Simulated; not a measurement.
# Mn2Ge2, PBE: a self-consistent calculation at fixed positions

Program: an electronic-structure code (development build), plane waves with its own PAW datasets. The cell is a known structure type with other elements put in, at an estimated volume. It was generated, and needn't be a real material.

## Input

Lengths are in Å, energies in eV and positions fractional. Keys for the starting density, mixing and convergence are left out.

```yaml
crystal:
  lattice:
    - [1.78031, 3.083584, 0.0]
    - [-1.78031, 3.083584, 0.0]
    - [0.0, 0.0, 5.461857]
  atoms:
    - { symbol: Mn, position: [0.0, 0.0, 0.0] }
    - { symbol: Mn, position: [0.0, 0.0, 0.5] }
    - { symbol: Ge, position: [0.33333, 0.33334, 0.25] }
    - { symbol: Ge, position: [0.66666, 0.66667, 0.75] }
kpoints:
  mp_grid: { grid: [6, 6, 4], shift: [0.0, 0.0, 0.5] }
magnetization:
  spin_polarized: false
scf:
  occupations: { method: methfessel_paxton, width: 0.2842 }
  lower_state_search: "off"
hamiltonian:
  pseudopotentials: { kind: paw }
  xc: pbe
basis:
  ecutwfc: 420
```

## Result

- Free energy: -16386.6134 eV per cell, -4096.6534 eV per atom (its zero depends on the PAW datasets)
- Energy extrapolated to zero smearing: -16386.6004 eV per cell
- Valence electrons: 58
- k-points at the start of the run: 14
- Spin: not polarised

Electrons near each atom are the smooth valence density's integral over a sphere (radii in Å: Mn 1.40, Ge 1.40). The spheres may overlap, only waves up to 11 Å⁻¹ are summed, and the values aren't ionic charges.

| Atom | Electrons |
|---|---|
| Mn 1 | 14.73 |
| Mn 2 | 14.73 |
| Ge 3 | 13.21 |
| Ge 4 | 13.21 |

Long-wave Fourier components of the smooth valence density, as the integral over the cell of the density times exp(-iG·r), in electrons:

| h k l | d, Å | Re | Im |
|---|---|---|---|
| 0 1 0 | 3.084 | 11.4 | 0.00 |
| 1 0 0 | 3.084 | 11.4 | 0.00 |
| 1 1 0 | 3.084 | 11.4 | 0.00 |
| 0 0 2 | 2.731 | 1.17 | 0.00 |
| 0 1 1 | 2.685 | -15.6 | 0.00 |
| 0 1 -1 | 2.685 | 15.6 | 0.00 |
| 1 0 1 | 2.685 | -15.6 | 0.00 |
| 1 0 -1 | 2.685 | 15.6 | 0.00 |
| 1 1 1 | 2.685 | 15.6 | 0.00 |
| 1 1 -1 | 2.685 | -15.6 | 0.00 |
| 0 1 2 | 2.044 | 22.6 | 0.00 |
| 0 1 -2 | 2.044 | 22.6 | 0.00 |
| 1 0 2 | 2.044 | 22.6 | 0.00 |
| 1 0 -2 | 2.044 | 22.6 | 0.00 |

This state isn't known to be the ground state. Spin polarisation was switched off, and a magnetic state may lie much lower.
